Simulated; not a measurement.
# Co8B2Eu2, PBE: a self-consistent calculation at fixed positions

Program: an electronic-structure code (development build), plane waves with its own PAW datasets. The cell is a known structure type with other elements put in, at an estimated volume. It was generated, and needn't be a real material.

## Input

Lengths are in Å, energies in eV and positions fractional. Keys for the starting density, mixing and convergence are left out.

```yaml
crystal:
  lattice:
    - [2.583267, 4.474346, 0.0]
    - [-2.583267, 4.474346, 0.0]
    - [0.0, 0.0, 6.954637]
  atoms:
    - { symbol: Co, position: [0.3333, 0.3334, 0.0] }
    - { symbol: Co, position: [0.6666, 0.6667, 0.0] }
    - { symbol: B, position: [0.3333, 0.3334, 0.5] }
    - { symbol: B, position: [0.6666, 0.6667, 0.5] }
    - { symbol: Co, position: [0.5, 0.5, 0.285] }
    - { symbol: Co, position: [0.5, 0.0, 0.285] }
    - { symbol: Co, position: [0.0, 0.5, 0.285] }
    - { symbol: Co, position: [0.0, 0.5, 0.715] }
    - { symbol: Co, position: [0.5, 0.0, 0.715] }
    - { symbol: Co, position: [0.5, 0.5, 0.715] }
    - { symbol: Eu, position: [0.0, 0.0, 0.0] }
    - { symbol: Eu, position: [0.0, 0.0, 0.5] }
kpoints:
  mp_grid: { grid: [4, 4, 3], shift: [0.0, 0.0, 0.0] }
magnetization:
  spin_polarized: false
scf:
  occupations: { method: gaussian, width: 0.1568 }
  lower_state_search: "off"
hamiltonian:
  pseudopotentials: { kind: paw }
  xc: pbe
basis:
  ecutwfc: 420
```

## Result

- Free energy: -58842.2426 eV per cell, -4903.5202 eV per atom (its zero depends on the PAW datasets)
- Energy extrapolated to zero smearing: -58841.7269 eV per cell
- Valence electrons: 176
- k-points at the start of the run: 14
- Spin: not polarised

Electrons near each atom are the smooth valence density's integral over a sphere (radii in Å: Co 1.39, B 1.15, Eu 1.40). The spheres may overlap, only waves up to 11 Å⁻¹ are summed, and the values aren't ionic charges.

| Atom | Electrons |
|---|---|
| Co 1 | 16.63 |
| Co 2 | 16.63 |
| B 3 | 2.91 |
| B 4 | 2.91 |
| Co 5 | 16.89 |
| Co 6 | 16.89 |
| Co 7 | 16.89 |
| Co 8 | 16.89 |
| Co 9 | 16.89 |
| Co 10 | 16.89 |
| Eu 11 | 14.84 |
| Eu 12 | 14.75 |

Long-wave Fourier components of the smooth valence density, as its integral over the cell times exp(-iG·r), in electrons:

| h k l | d, Å | Re | Im |
|---|---|---|---|
| 0 0 1 | 6.955 | 5.84 | 0.00 |
| 0 1 0 | 4.474 | -20.8 | 0.01 |
| 1 0 0 | 4.474 | -20.8 | -0.01 |
| 1 1 0 | 4.474 | -20.8 | 0.00 |
| 0 1 1 | 3.763 | -6.02 | 0.00 |
| 0 1 -1 | 3.763 | -6.02 | 0.00 |
| 1 0 1 | 3.763 | -6.02 | 0.00 |
| 1 0 -1 | 3.763 | -6.02 | 0.00 |
| 1 1 1 | 3.763 | -6.02 | 0.00 |
| 1 1 -1 | 3.763 | -6.02 | 0.00 |
| 0 0 2 | 3.477 | -21.1 | 0.00 |
| 0 1 2 | 2.746 | 26.2 | 0.00 |
| 0 1 -2 | 2.746 | 26.2 | 0.00 |
| 1 0 2 | 2.746 | 26.2 | 0.00 |

This state isn't known to be the ground state.
